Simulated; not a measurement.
# Li2CuO2, a composed functional: a self-consistent calculation at fixed positions

Program: an electronic-structure code (development build), plane waves with its own PAW datasets. The cell is strained, with displaced atoms. It was generated, and needn't be a real material.

## Input

Lengths are in Å, energies in eV and positions fractional. Keys for the starting density, mixing and convergence are left out.

```yaml
crystal:
  lattice:
    - [0.058036, 2.829905, 0.001076]
    - [3.734718, 0.074152, -0.051892]
    - [1.962954, 1.450264, -4.62164]
  atoms:
    - { symbol: Li, position: [0.3041, 0.792857, 0.422133] }
    - { symbol: Li, position: [0.729824, 0.214936, 0.568422] }
    - { symbol: Cu, position: [0.016986, 0.494509, 0.997076] }
    - { symbol: O, position: [0.344482, 0.346336, 0.285088] }
    - { symbol: O, position: [0.642231, 0.640885, 0.714621] }
kpoints:
  mp_grid: { grid: [7, 5, 4], shift: [0.5, 0.5, 0.5] }
magnetization:
  spin_polarized: false
scf:
  occupations: { method: fermi_dirac }
  lower_state_search: "off"
hamiltonian:
  pseudopotentials: { kind: paw }
  xc: { exchange: r2scan, correlation: pbe }
basis:
  ecutwfc: 500
```

## Result

- Free energy: -8180.3504 eV per cell, -1636.0701 eV per atom (its zero depends on the PAW datasets)
- Energy extrapolated to zero smearing: -8180.3055 eV per cell
- Valence electrons: 37
- k-points at the start of the run: 70
- Spin: not polarised

Electrons near each atom are the smooth valence density's integral over a sphere (radii in Å: Li 1.40, Cu 1.40, O 0.95). The spheres may overlap, only waves up to 11 Å⁻¹ are summed, and the values aren't ionic charges.

| Atom | Electrons |
|---|---|
| Li 1 | 3.85 |
| Li 2 | 3.90 |
| Cu 3 | 19.25 |
| O 4 | 5.77 |
| O 5 | 5.76 |

Long-wave Fourier components of the smooth valence density, as its integral over the cell times exp(-iG·r), in electrons:

| h k l | d, Å | Re | Im |
|---|---|---|---|
| 0 0 1 | 4.595 | 10.1 | 0.18 |
| 0 1 1 | 3.492 | -20.9 | -1.07 |
| 0 1 0 | 3.423 | -20.2 | -0.80 |
| 1 0 0 | 2.704 | 7.87 | -1.60 |
| 1 0 1 | 2.702 | 7.38 | -1.39 |
| 0 1 2 | 2.401 | -8.20 | -0.70 |
| 0 1 -1 | 2.335 | -8.08 | 0.18 |
| 1 1 1 | 2.299 | -8.62 | 1.61 |
| 0 0 2 | 2.297 | 8.09 | 0.57 |
| 1 -1 0 | 2.211 | -8.44 | 2.00 |
| 1 0 -1 | 2.080 | 19.6 | -1.49 |
| 1 0 2 | 2.076 | 19.4 | -0.66 |
| 1 1 2 | 2.070 | -9.94 | 0.12 |
| 1 1 0 | 2.043 | -10.7 | 0.32 |

This state isn't known to be the ground state.
